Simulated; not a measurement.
# Pa, r2SCAN0: a self-consistent calculation at fixed positions

Program: an electronic-structure code (development build), plane waves with its own PAW datasets. The cell matches entry 1537782 of the Crystallography Open Database, at 1.040 times its volume per atom.

## Input

Lengths are in Å, energies in eV and positions fractional. Keys for the starting density, mixing and convergence are left out.

```yaml
crystal:
  lattice:
    - [-1.995673, 1.995673, 1.643138]
    - [1.995673, -1.995673, 1.643138]
    - [1.995673, 1.995673, -1.643138]
  atoms:
    - { symbol: Pa, position: [0.0, 0.0, 0.0] }
kpoints:
  mp_grid: { grid: [4, 4, 4], shift: [0, 0, 0] }
magnetization:
  spin_polarized: false
scf:
  occupations: { method: fermi_dirac }
hamiltonian:
  pseudopotentials: { kind: paw }
  xc: r2scan0
basis:
  ecutwfc: 500
```

## Result

The hybrid ran on the mesh above. Its free energy and density were then corrected to a 7×7×6 mesh, by adding the change that an r2SCAN run showed between the two meshes.

- Free energy: -13652.8166 eV per cell, -13652.8166 eV per atom (its zero depends on the PAW datasets)
- Valence electrons: 13
- k-points at the start of the run: 13
- Spin: not polarised

Electrons near each atom are the smooth valence density's integral over a sphere (radii in Å: Pa 1.40). The spheres may overlap, only waves up to 11 Å⁻¹ are summed, and the values aren't ionic charges.

| Atom | Electrons |
|---|---|
| Pa 1 | 9.80 |

Long-wave Fourier components of the smooth valence density, as its integral over the cell times exp(-iG·r), in electrons:

| h k l | d, Å | Re | Im |
|---|---|---|---|
| 0 0 1 | 2.822 | 3.99 | 0.00 |
| 1 -1 0 | 2.822 | 4.00 | 0.00 |
| 0 1 0 | 2.537 | 3.07 | 0.00 |
| 0 1 -1 | 2.537 | 3.08 | 0.00 |
| 1 0 0 | 2.537 | 3.07 | 0.00 |
| 1 0 -1 | 2.537 | 3.08 | 0.00 |
| 1 -1 1 | 1.996 | 1.55 | 0.00 |
| 1 -1 -1 | 1.996 | 1.55 | 0.00 |
| 1 1 -1 | 1.643 | 0.60 | 0.00 |
| 0 1 1 | 1.569 | 0.37 | 0.00 |
| 0 1 -2 | 1.569 | 0.37 | 0.00 |
| 1 0 1 | 1.569 | 0.37 | 0.00 |
| 1 0 -2 | 1.569 | 0.37 | 0.00 |
| 1 -2 0 | 1.569 | 0.37 | 0.00 |

This state isn't known to be the ground state.
